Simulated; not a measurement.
# LaCo2AlC, r2SCAN: a self-consistent calculation at fixed positions

Program: an electronic-structure code (development build), plane waves with its own PAW datasets. The cell is a crystal's, with a point defect. It was generated, and needn't be a real material.

## Input

Lengths are in Å, energies in eV and positions fractional. Keys for the starting density, mixing and convergence are left out.

```yaml
crystal:
  lattice:
    - [-2.09078, 3.174265, 4.805512]
    - [4.281536, 0.029741, 0.026004]
    - [2.134255, 3.018806, -4.680915]
  atoms:
    - { symbol: La, position: [0.204569, 0.733611, 0.773206] }
    - { symbol: Co, position: [0.339036, 0.007234, 0.298624] }
    - { symbol: Co, position: [0.73217, 0.056796, 0.720273] }
    - { symbol: Al, position: [0.487878, 0.495312, 0.510173] }
    - { symbol: C, position: [0.994703, 0.979584, 0.018073] }
kpoints:
  mp_grid: { grid: [4, 5, 4], shift: [0.0, 0.5, 0.5] }
magnetization:
  spin_polarized: false
scf:
  occupations: { method: cold, width: 0.0679 }
  lower_state_search: "off"
hamiltonian:
  pseudopotentials: { kind: paw }
  xc: r2scan
basis:
  ecutwfc: 500
```

## Result

- Free energy: -17316.3119 eV per cell, -3463.2624 eV per atom (its zero depends on the PAW datasets)
- Energy extrapolated to zero smearing: -17316.3110 eV per cell
- Valence electrons: 52
- k-points at the start of the run: 40
- Spin: not polarised

Electrons near each atom are the smooth valence density's integral over a sphere (radii in Å: La 1.40, Co 1.39, Al 1.40, C 1.06). The spheres may overlap, only waves up to 11 Å⁻¹ are summed, and the values aren't ionic charges.

| Atom | Electrons |
|---|---|
| La 1 | 8.05 |
| Co 2 | 16.76 |
| Co 3 | 16.99 |
| Al 4 | 2.10 |
| C 5 | 3.61 |

Long-wave Fourier components of the smooth valence density, as its integral over the cell times exp(-iG·r), in electrons:

| h k l | d, Å | Re | Im |
|---|---|---|---|
| 1 0 0 | 5.283 | -6.10 | -4.86 |
| 0 0 1 | 5.096 | -4.68 | 7.27 |
| 1 0 -1 | 4.753 | 28.0 | -6.92 |
| 0 1 0 | 3.921 | 28.6 | 0.40 |
| 1 -1 -1 | 3.887 | 27.3 | 6.25 |
| 0 1 1 | 3.543 | -3.88 | 0.88 |
| 1 -1 0 | 3.499 | -14.4 | -0.84 |
| 1 0 1 | 3.095 | -13.3 | 6.46 |
| 1 1 0 | 2.886 | 2.03 | 3.45 |
| 2 0 -1 | 2.867 | -10.0 | 6.65 |
| 2 -1 -1 | 2.835 | -7.74 | 4.61 |
| 0 1 -1 | 2.800 | -3.67 | 2.61 |
| 1 -1 -2 | 2.798 | 5.51 | 1.80 |
| 1 0 -2 | 2.776 | -4.05 | 3.60 |

This state isn't known to be the ground state.
